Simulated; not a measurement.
# Eu2Cl4, a composed functional: a self-consistent calculation at fixed positions

Program: an electronic-structure code (development build), plane waves with its own PAW datasets. The cell is a known structure type with other elements put in, at an estimated volume. It was generated, and needn't be a real material.

## Input

Lengths are in Å, energies in eV and positions fractional. Keys for the starting density, mixing and convergence are left out.

```yaml
crystal:
  lattice:
    - [6.34342017, 0.0, 0.0]
    - [0.0, 6.53656948, 0.0]
    - [0.0, 0.0, 4.26961043]
  atoms:
    - { symbol: Eu, position: [0.0, 0.0, 0.0] }
    - { symbol: Eu, position: [0.5, 0.5, 0.5] }
    - { symbol: Cl, position: [0.275, 0.325, 0.0] }
    - { symbol: Cl, position: [0.725, 0.675, 0.0] }
    - { symbol: Cl, position: [0.775, 0.175, 0.5] }
    - { symbol: Cl, position: [0.225, 0.825, 0.5] }
kpoints:
  mp_grid: { grid: [3, 3, 4], shift: [0.0, 0.0, 0.5] }
magnetization:
  spin_polarized: false
scf:
  occupations: { method: cold, width: 0.0413 }
hamiltonian:
  pseudopotentials: { kind: paw }
  xc: { exchange: r2scan, correlation: pbe }
basis:
  ecutwfc: 500
```

## Result

- Free energy: -21893.0422 eV per cell, -3648.8404 eV per atom (its zero depends on the PAW datasets)
- Energy extrapolated to zero smearing: -21893.0404 eV per cell
- Valence electrons: 62
- k-points at the start of the run: 18 (the crystal's symmetry wasn't imposed)
- Spin: not polarised

Electrons near each atom are the smooth valence density's integral over a sphere (radii in Å: Eu 1.40, Cl 1.28). The spheres may overlap, only waves up to 11 Å⁻¹ are summed, and the values aren't ionic charges.

| Atom | Electrons |
|---|---|
| Eu 1 | 14.83 |
| Eu 2 | 14.83 |
| Cl 3 | 6.32 |
| Cl 4 | 6.32 |
| Cl 5 | 6.32 |
| Cl 6 | 6.32 |

Long-wave Fourier components of the smooth valence density, as the integral over the cell of the density times exp(-iG·r), in electrons:

| h k l | d, Å | Re | Im |
|---|---|---|---|
| 1 1 0 | 4.552 | 27.0 | 0.00 |
| 1 -1 0 | 4.552 | 27.0 | 0.00 |
| 0 1 1 | 3.575 | 14.3 | 0.00 |
| 0 1 -1 | 3.575 | 14.3 | 0.00 |
| 1 0 1 | 3.542 | 19.4 | 0.00 |
| 1 0 -1 | 3.542 | 19.4 | 0.00 |
| 0 2 0 | 3.268 | 11.7 | 0.00 |
| 2 0 0 | 3.172 | 6.01 | 0.00 |
| 1 1 1 | 3.114 | -13.2 | 0.00 |
| 1 1 -1 | 3.114 | -13.2 | 0.00 |
| 1 -1 1 | 3.114 | 13.2 | 0.00 |
| 1 -1 -1 | 3.114 | 13.2 | 0.00 |
| 1 2 0 | 2.905 | 10.8 | 0.00 |
| 1 -2 0 | 2.905 | -10.8 | 0.00 |

This state isn't known to be the ground state. Spin polarisation was switched off, and a magnetic state may lie much lower.
